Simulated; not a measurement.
# Au3Lu4, r2SCAN: a self-consistent calculation at fixed positions

Program: an electronic-structure code (development build), plane waves with its own PAW datasets. The cell is a crystal's, with a point defect. It was generated, and needn't be a real material.

## Input

Lengths are in Å, energies in eV and positions fractional. Keys for the starting density, mixing and convergence are left out.

```yaml
crystal:
  lattice:
    - [7.20227, 0.105447, -0.107283]
    - [0.105447, 6.767084, 0.139102]
    - [-0.053641, 0.069551, 3.555058]
  atoms:
    - { symbol: Au, position: [0.001227, 0.997625, 0.005888] }
    - { symbol: Au, position: [0.993868, 0.493953, 0.996097] }
    - { symbol: Au, position: [0.499283, 0.996544, 0.991532] }
    - { symbol: Lu, position: [0.251456, 0.256841, 0.49521] }
    - { symbol: Lu, position: [0.246184, 0.74871, 0.491037] }
    - { symbol: Lu, position: [0.749118, 0.262348, 0.501618] }
    - { symbol: Lu, position: [0.752369, 0.755822, 0.496714] }
kpoints:
  mp_grid: { grid: [3, 3, 5], shift: [0.5, 0.5, 0.0] }
magnetization:
  spin_polarized: false
scf:
  occupations: { method: methfessel_paxton, width: 0.0646 }
  lower_state_search: "off"
hamiltonian:
  pseudopotentials: { kind: paw }
  xc: r2scan
basis:
  ecutwfc: 500
```

## Result

- Free energy: -98470.0415 eV per cell, -14067.1488 eV per atom (its zero depends on the PAW datasets)
- Energy extrapolated to zero smearing: -98470.0413 eV per cell
- Valence electrons: 157
- k-points at the start of the run: 23
- Spin: not polarised

Electrons near each atom are the smooth valence density's integral over a sphere (radii in Å: Au 1.40, Lu 1.40). The spheres may overlap, only waves up to 11 Å⁻¹ are summed, and the values aren't ionic charges.

| Atom | Electrons |
|---|---|
| Au 1 | 17.96 |
| Au 2 | 17.99 |
| Au 3 | 17.96 |
| Lu 4 | 22.78 |
| Lu 5 | 22.78 |
| Lu 6 | 22.77 |
| Lu 7 | 22.80 |

Long-wave Fourier components of the smooth valence density, as its integral over the cell times exp(-iG·r), in electrons:

| h k l | d, Å | Re | Im |
|---|---|---|---|
| 1 0 0 | 7.197 | 17.9 | 0.47 |
| 0 1 0 | 6.761 | 15.1 | 0.06 |
| 1 1 0 | 5.006 | -15.9 | -0.17 |
| 1 -1 0 | 4.853 | -15.6 | -1.01 |
| 2 0 0 | 3.599 | -34.7 | 0.75 |
| 0 0 1 | 3.552 | -34.4 | -1.27 |
| 0 2 0 | 3.380 | -33.8 | 7.39 |
| 1 0 -1 | 3.225 | 13.2 | 1.15 |
| 2 1 0 | 3.218 | 14.6 | -1.06 |
| 0 1 1 | 3.198 | 14.9 | -0.15 |
| 1 0 1 | 3.147 | 10.3 | -0.56 |
| 2 -1 0 | 3.136 | 13.4 | -0.96 |
| 1 2 0 | 3.097 | 8.84 | 1.26 |
| 0 1 -1 | 3.093 | 12.4 | 0.07 |

This state isn't known to be the ground state.
